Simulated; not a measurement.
# Cd4Ce4, PBE: a self-consistent calculation at fixed positions

Program: an electronic-structure code (development build), plane waves with its own PAW datasets. The cell is strained, with displaced atoms. It was generated, and needn't be a real material.

## Input

Lengths are in Å, energies in eV and positions fractional. Keys for the starting density, mixing and convergence are left out.

```yaml
crystal:
  lattice:
    - [7.639134, 3.792674, -0.010023]
    - [-0.019088, 7.623525, -0.011732]
    - [-0.002079, -0.005866, 3.807379]
  atoms:
    - { symbol: Cd, position: [0.935775, 0.000863, 0.98139] }
    - { symbol: Cd, position: [0.015125, 0.445067, 0.036654] }
    - { symbol: Cd, position: [0.47753, 0.260169, 0.002826] }
    - { symbol: Cd, position: [0.474513, 0.770177, 0.984756] }
    - { symbol: Ce, position: [0.239373, 0.091321, 0.435491] }
    - { symbol: Ce, position: [0.25161, 0.579638, 0.485339] }
    - { symbol: Ce, position: [0.741799, 0.408772, 0.440486] }
    - { symbol: Ce, position: [0.722993, 0.884504, 0.562379] }
kpoints:
  mp_grid: { grid: [3, 3, 5], shift: [0.5, 0.0, 0.5] }
magnetization:
  spin_polarized: false
scf:
  occupations: { method: fermi_dirac }
  lower_state_search: "off"
hamiltonian:
  pseudopotentials: { kind: paw }
  xc: pbe
basis:
  ecutwfc: 420
```

## Result

- Free energy: -59320.2392 eV per cell, -7415.0299 eV per atom (its zero depends on the PAW datasets)
- Energy extrapolated to zero smearing: -59319.6971 eV per cell
- Valence electrons: 128
- k-points at the start of the run: 23
- Spin: not polarised

Electrons near each atom are the smooth valence density's integral over a sphere (radii in Å: Cd 1.40, Ce 1.40). The spheres may overlap, only waves up to 11 Å⁻¹ are summed, and the values aren't ionic charges.

| Atom | Electrons |
|---|---|
| Cd 1 | 18.83 |
| Cd 2 | 18.90 |
| Cd 3 | 18.87 |
| Cd 4 | 18.91 |
| Ce 5 | 9.36 |
| Ce 6 | 9.33 |
| Ce 7 | 9.34 |
| Ce 8 | 9.37 |

Long-wave Fourier components of the smooth valence density, as its integral over the cell times exp(-iG·r), in electrons:

| h k l | d, Å | Re | Im |
|---|---|---|---|
| 1 0 0 | 7.649 | -2.84 | -0.18 |
| 0 1 0 | 6.837 | 0.97 | -5.87 |
| 1 1 0 | 6.809 | -3.57 | 0.70 |
| 1 -1 0 | 4.248 | 0.05 | 13.5 |
| 2 1 0 | 4.229 | -2.49 | 6.92 |
| 2 0 0 | 3.824 | 30.4 | 14.0 |
| 1 2 0 | 3.812 | 34.7 | 8.99 |
| 0 0 1 | 3.807 | 37.3 | -3.55 |
| 0 2 0 | 3.418 | 5.49 | 15.6 |
| 1 0 -1 | 3.410 | 3.09 | 3.65 |
| 1 0 1 | 3.407 | -4.03 | -2.90 |
| 2 2 0 | 3.405 | -12.3 | 13.0 |
| 0 1 -1 | 3.330 | 9.10 | -12.2 |
| 1 1 -1 | 3.328 | 3.83 | -0.19 |

This state isn't known to be the ground state.
